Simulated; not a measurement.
# B4Lu2, PBE0: a self-consistent calculation at fixed positions

Program: an electronic-structure code (development build), plane waves with its own PAW datasets. The cell is strained, with displaced atoms. It was generated, and needn't be a real material.

## Input

Lengths are in Å, energies in eV and positions fractional. Keys for the starting density, mixing and convergence are left out.

```yaml
crystal:
  lattice:
    - [3.205037, 0.019417, -3.584865]
    - [-1.635753, 2.821026, -0.043812]
    - [3.390301, 0.010795, 3.747038]
  atoms:
    - { symbol: B, position: [0.444818, 0.651452, 0.914643] }
    - { symbol: B, position: [0.943929, 0.725821, 0.428112] }
    - { symbol: B, position: [0.086447, 0.304644, 0.567971] }
    - { symbol: B, position: [0.627855, 0.355186, 0.088796] }
    - { symbol: Lu, position: [0.964966, 0.941654, 0.953362] }
    - { symbol: Lu, position: [0.466205, 0.99145, 0.494852] }
kpoints:
  mp_grid: { grid: [3, 4, 2], shift: [0, 0, 0] }
magnetization:
  spin_polarized: false
scf:
  occupations: { method: fermi_dirac }
hamiltonian:
  pseudopotentials: { kind: paw }
  xc: pbe0
basis:
  ecutwfc: 420
```

## Result

The hybrid ran on the mesh above. Its free energy and density were then corrected to a 4×6×4 mesh, by adding the change that a PBE run showed between the two meshes.

- Free energy: -30086.8148 eV per cell, -5014.4691 eV per atom (its zero depends on the PAW datasets)
- Valence electrons: 62
- k-points at the start of the run: 14
- Spin: not polarised

Electrons near each atom are the smooth valence density's integral over a sphere (radii in Å: B 1.15, Lu 1.40). The spheres may overlap, only waves up to 11 Å⁻¹ are summed, and the values aren't ionic charges.

| Atom | Electrons |
|---|---|
| B 1 | 2.99 |
| B 2 | 3.19 |
| B 3 | 3.15 |
| B 4 | 2.99 |
| Lu 5 | 23.25 |
| Lu 6 | 23.23 |

Long-wave Fourier components of the smooth valence density, as the integral over the cell of the density times exp(-iG·r), in electrons:

| h k l | d, Å | Re | Im |
|---|---|---|---|
| 0 0 1 | 4.601 | -1.11 | 5.31 |
| 1 0 0 | 4.418 | 0.31 | 0.63 |
| 1 0 -1 | 3.663 | 30.7 | 3.27 |
| 0 1 -1 | 3.009 | -0.91 | 0.98 |
| 1 -1 0 | 2.949 | 0.85 | -5.21 |
| 1 0 1 | 2.858 | 28.0 | 12.7 |
| 1 -1 1 | 2.835 | 30.0 | 5.87 |
| 0 1 0 | 2.829 | 29.9 | 6.96 |
| 0 0 2 | 2.301 | 28.1 | 8.83 |
| 0 1 -2 | 2.292 | 29.8 | -3.37 |
| 1 0 -2 | 2.280 | -0.63 | -7.05 |
| 1 1 -1 | 2.241 | 28.2 | 6.93 |
| 1 -1 -1 | 2.236 | 27.6 | -4.35 |
| 2 0 -1 | 2.212 | 0.64 | -3.53 |

This state isn't known to be the ground state.
